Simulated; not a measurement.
# Rh3Pa, a composed functional: a self-consistent calculation at fixed positions

Program: an electronic-structure code (development build), plane waves with its own PAW datasets. The cell matches entry 1523566 of the Crystallography Open Database, at 1.040 times its volume per atom.

## Input

Lengths are in Å, energies in eV and positions fractional. Keys for the starting density, mixing and convergence are left out.

```yaml
crystal:
  lattice:
    - [4.090721, 0.0, 0.0]
    - [0.0, 4.090721, 0.0]
    - [0.0, 0.0, 4.090721]
  atoms:
    - { symbol: Rh, position: [0.0, 0.5, 0.5] }
    - { symbol: Rh, position: [0.5, 0.0, 0.5] }
    - { symbol: Rh, position: [0.5, 0.5, 0.0] }
    - { symbol: Pa, position: [0.0, 0.0, 0.0] }
kpoints:
  mp_grid: { grid: [5, 5, 5], shift: [0.0, 0.0, 0.0] }
magnetization:
  spin_polarized: false
scf:
  occupations: { method: fermi_dirac }
  lower_state_search: "off"
hamiltonian:
  pseudopotentials: { kind: paw }
  xc: { exchange: r2scan, correlation: pbesol }
basis:
  ecutwfc: 500
```

## Result

- Free energy: -32946.6090 eV per cell, -8236.6523 eV per atom (its zero depends on the PAW datasets)
- Energy extrapolated to zero smearing: -32946.5480 eV per cell
- Valence electrons: 64
- k-points at the start of the run: 10
- Spin: not polarised

Electrons near each atom are the smooth valence density's integral over a sphere (radii in Å: Rh 1.40, Pa 1.40). The spheres may overlap, only waves up to 11 Å⁻¹ are summed, and the values aren't ionic charges.

| Atom | Electrons |
|---|---|
| Rh 1 | 16.38 |
| Rh 2 | 16.38 |
| Rh 3 | 16.38 |
| Pa 4 | 9.83 |

Long-wave Fourier components of the smooth valence density, as its integral over the cell times exp(-iG·r), in electrons:

| h k l | d, Å | Re | Im |
|---|---|---|---|
| 0 0 1 | 4.091 | -5.94 | 0.00 |
| 0 1 0 | 4.091 | -5.94 | 0.00 |
| 1 0 0 | 4.091 | -5.94 | 0.00 |
| 0 1 1 | 2.893 | -6.10 | 0.00 |
| 0 1 -1 | 2.893 | -6.10 | 0.00 |
| 1 0 1 | 2.893 | -6.10 | 0.00 |
| 1 0 -1 | 2.893 | -6.10 | 0.00 |
| 1 1 0 | 2.893 | -6.10 | 0.00 |
| 1 -1 0 | 2.893 | -6.10 | 0.00 |
| 1 1 1 | 2.362 | 27.9 | 0.00 |
| 1 1 -1 | 2.362 | 27.9 | 0.00 |
| 1 -1 1 | 2.362 | 27.9 | 0.00 |
| 1 -1 -1 | 2.362 | 27.9 | 0.00 |
| 0 0 2 | 2.045 | 22.4 | 0.00 |

This state isn't known to be the ground state.
